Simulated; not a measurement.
# Zn2Cl4, BLYP: a self-consistent calculation at fixed positions

Program: an electronic-structure code (development build), plane waves with its own PAW datasets. The cell is a known structure type with other elements put in, at an estimated volume. It was generated, and needn't be a real material.

## Input

Lengths are in Å, energies in eV and positions fractional. Keys for the starting density, mixing and convergence are left out.

```yaml
crystal:
  lattice:
    - [5.815052, 0.0, 0.0]
    - [0.0, 5.815052, 0.0]
    - [0.0, 0.0, 3.873323]
  atoms:
    - { symbol: Zn, position: [0.0, 0.0, 0.0] }
    - { symbol: Zn, position: [0.5, 0.5, 0.5] }
    - { symbol: Cl, position: [0.3024, 0.3024, 0.0] }
    - { symbol: Cl, position: [0.1976, 0.8024, 0.5] }
    - { symbol: Cl, position: [0.6976, 0.6976, 0.0] }
    - { symbol: Cl, position: [0.8024, 0.1976, 0.5] }
kpoints:
  mp_grid: { grid: [3, 3, 5], shift: [0.0, 0.0, 0.5] }
magnetization:
  spin_polarized: false
scf:
  occupations: { method: fermi_dirac }
  lower_state_search: "off"
hamiltonian:
  pseudopotentials: { kind: paw }
  xc: blyp
basis:
  ecutwfc: 420
```

## Result

- Free energy: -11001.4017 eV per cell, -1833.5670 eV per atom (its zero depends on the PAW datasets)
- Energy extrapolated to zero smearing: -11001.4017 eV per cell
- Valence electrons: 52
- k-points at the start of the run: 9
- Spin: not polarised

Electrons near each atom are the smooth valence density's integral over a sphere (radii in Å: Zn 1.40, Cl 1.28). The spheres may overlap, only waves up to 11 Å⁻¹ are summed, and the values aren't ionic charges.

| Atom | Electrons |
|---|---|
| Zn 1 | 10.98 |
| Zn 2 | 10.98 |
| Cl 3 | 6.23 |
| Cl 4 | 6.23 |
| Cl 5 | 6.23 |
| Cl 6 | 6.23 |

Long-wave Fourier components of the smooth valence density, as its integral over the cell times exp(-iG·r), in electrons:

| h k l | d, Å | Re | Im |
|---|---|---|---|
| 1 1 0 | 4.112 | 21.0 | 0.00 |
| 1 -1 0 | 4.112 | 21.0 | 0.00 |
| 0 1 1 | 3.224 | 12.3 | 0.00 |
| 0 1 -1 | 3.224 | 12.3 | 0.00 |
| 1 0 1 | 3.224 | 12.3 | 0.00 |
| 1 0 -1 | 3.224 | 12.3 | 0.00 |
| 0 2 0 | 2.908 | 5.93 | 0.00 |
| 2 0 0 | 2.908 | 5.93 | 0.00 |
| 1 1 1 | 2.819 | -11.5 | 0.00 |
| 1 1 -1 | 2.819 | -11.5 | 0.00 |
| 1 -1 1 | 2.819 | 11.5 | 0.00 |
| 1 -1 -1 | 2.819 | 11.5 | 0.00 |
| 1 2 0 | 2.601 | 6.48 | 0.00 |
| 1 -2 0 | 2.601 | -6.48 | 0.00 |

This state isn't known to be the ground state.
